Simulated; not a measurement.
# BeK4As2, a composed functional: a self-consistent calculation at fixed positions

Program: an electronic-structure code (development build), plane waves with its own PAW datasets. The cell is strained, with displaced atoms. It was generated, and needn't be a real material.

## Input

Lengths are in Å, energies in eV and positions fractional. Keys for the starting density, mixing and convergence are left out.

```yaml
crystal:
  lattice:
    - [2.830082, 4.928135, 0.021002]
    - [-2.553964, 4.768719, 0.070754]
    - [-0.167359, -3.152082, 8.234262]
  atoms:
    - { symbol: Be, position: [0.999295, 0.006961, 0.030028] }
    - { symbol: K, position: [0.350648, 0.435114, 0.146643] }
    - { symbol: K, position: [0.620899, 0.615863, 0.875043] }
    - { symbol: As, position: [0.066285, 0.154816, 0.253054] }
    - { symbol: As, position: [0.934637, 0.912088, 0.773978] }
    - { symbol: K, position: [0.212354, 0.169734, 0.630287] }
    - { symbol: K, position: [0.792999, 0.774314, 0.390239] }
kpoints:
  mp_grid: { grid: [4, 4, 2], shift: [0.5, 0.5, 0.0] }
magnetization:
  spin_polarized: false
scf:
  occupations: { method: fermi_dirac }
  lower_state_search: "off"
hamiltonian:
  pseudopotentials: { kind: paw }
  xc: { exchange: b88, correlation: lyp }
basis:
  ecutwfc: 420
```

## Result

- Free energy: -16003.3454 eV per cell, -2286.1922 eV per atom (its zero depends on the PAW datasets)
- Energy extrapolated to zero smearing: -16003.3452 eV per cell
- Valence electrons: 68
- k-points at the start of the run: 16
- Spin: not polarised

Electrons near each atom are the smooth valence density's integral over a sphere (radii in Å: Be 1.31, K 1.40, As 1.40). The spheres may overlap, only waves up to 11 Å⁻¹ are summed, and the values aren't ionic charges.

| Atom | Electrons |
|---|---|
| Be 1 | 2.37 |
| K 2 | 7.87 |
| K 3 | 7.87 |
| As 4 | 14.33 |
| As 5 | 14.16 |
| K 6 | 7.87 |
| K 7 | 7.89 |

Long-wave Fourier components of the smooth valence density, as its integral over the cell times exp(-iG·r), in electrons:

| h k l | d, Å | Re | Im |
|---|---|---|---|
| 0 0 1 | 8.263 | 2.43 | -0.40 |
| 1 1 -1 | 4.734 | 19.8 | -2.20 |
| 1 0 0 | 4.726 | 19.3 | -0.92 |
| 1 1 0 | 4.540 | 1.70 | -4.02 |
| 0 1 0 | 4.533 | 12.3 | -1.37 |
| 1 0 -1 | 4.504 | 3.23 | 0.92 |
| 0 1 -1 | 4.267 | 6.09 | -4.60 |
| 0 0 2 | 4.131 | -24.0 | 3.85 |
| 1 0 1 | 3.792 | -13.4 | -0.23 |
| 1 1 -2 | 3.779 | -11.5 | 1.47 |
| 0 1 1 | 3.734 | -19.7 | 7.24 |
| 1 1 1 | 3.499 | 2.44 | 5.34 |
| 1 0 -2 | 3.469 | 2.32 | 0.52 |
| 0 1 -2 | 3.325 | 4.42 | 3.79 |

This state isn't known to be the ground state.
